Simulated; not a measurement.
# Pd2Tl4, a composed functional: a self-consistent calculation at fixed positions

Program: an electronic-structure code (development build), plane waves with its own PAW datasets. The cell is a known structure type with other elements put in, then strained and with its atoms displaced. It was generated, and needn't be a real material.

## Input

Lengths are in Å, energies in eV and positions fractional. Keys for the starting density, mixing and convergence are left out.

```yaml
crystal:
  lattice:
    - [5.896398, -0.001752, 0.046644]
    - [-0.001752, 6.010693, -0.221936]
    - [0.032155, -0.152999, 4.206302]
  atoms:
    - { symbol: Pd, position: [0.966178, 0.952444, 0.923503], spin: 1.0 }
    - { symbol: Pd, position: [0.515032, 0.503682, 0.510843], spin: 1.0 }
    - { symbol: Tl, position: [0.281705, 0.32201, 0.020362] }
    - { symbol: Tl, position: [0.210741, 0.845263, 0.516112] }
    - { symbol: Tl, position: [0.657339, 0.647468, 0.981988] }
    - { symbol: Tl, position: [0.823864, 0.191497, 0.473898] }
kpoints:
  mp_grid: { grid: [2, 2, 3], shift: [0, 0, 0] }
magnetization:
  spin_polarized: true
scf:
  occupations: { method: cold, width: 0.0207 }
hamiltonian:
  pseudopotentials: { kind: paw }
  xc: { exchange: pbe, correlation: pbe, exx: { coeff: 0.092 } }
basis:
  ecutwfc: 420
```

## Result

The hybrid ran on the mesh above. Its free energy and density were then corrected to a 3×3×4 mesh, by adding the change that a PBE run showed between the two meshes.

- Free energy: -59721.8505 eV per cell, -9953.6417 eV per atom (its zero depends on the PAW datasets)
- Valence electrons: 88
- k-points at the start of the run: 8
- Spin: collinear
- Total spin moment of the cell: about 0.0 μB

Electrons near each atom are the smooth valence density's integral over a sphere (radii in Å: Pd 1.40, Tl 1.40). The spheres may overlap, only waves up to 11 Å⁻¹ are summed, and the values aren't ionic charges. The spin moments are the program's own, from other spheres that don't overlap.

| Atom | Electrons | Spin moment, μB |
|---|---|---|
| Pd 1 | 17.65 | 0.01 |
| Pd 2 | 17.75 | 0.01 |
| Tl 3 | 11.33 | 0.00 |
| Tl 4 | 11.51 | 0.01 |
| Tl 5 | 11.63 | 0.01 |
| Tl 6 | 11.37 | 0.01 |

Long-wave Fourier components of the smooth valence density, as its integral over the cell times exp(-iG·r), in electrons:

| h k l | d, Å | Re | Im |
|---|---|---|---|
| 0 1 0 | 5.999 | -1.94 | 2.88 |
| 1 0 0 | 5.896 | -0.87 | 2.50 |
| 1 1 0 | 4.205 | 34.1 | -1.77 |
| 1 -1 0 | 4.204 | 34.4 | -0.62 |
| 0 0 1 | 4.197 | -1.57 | 6.91 |
| 0 1 -1 | 3.564 | 13.9 | -1.71 |
| 1 0 1 | 3.445 | 11.6 | 4.98 |
| 1 0 -1 | 3.395 | 13.8 | -3.57 |
| 0 1 1 | 3.327 | 3.29 | 7.63 |
| 1 -1 1 | 3.068 | 23.9 | 7.92 |
| 1 1 -1 | 3.033 | -22.5 | 1.68 |
| 0 2 0 | 2.999 | 7.41 | 6.64 |
| 2 0 0 | 2.948 | 2.82 | 1.19 |
| 1 1 1 | 2.913 | -23.9 | 12.4 |

This state isn't known to be the ground state.
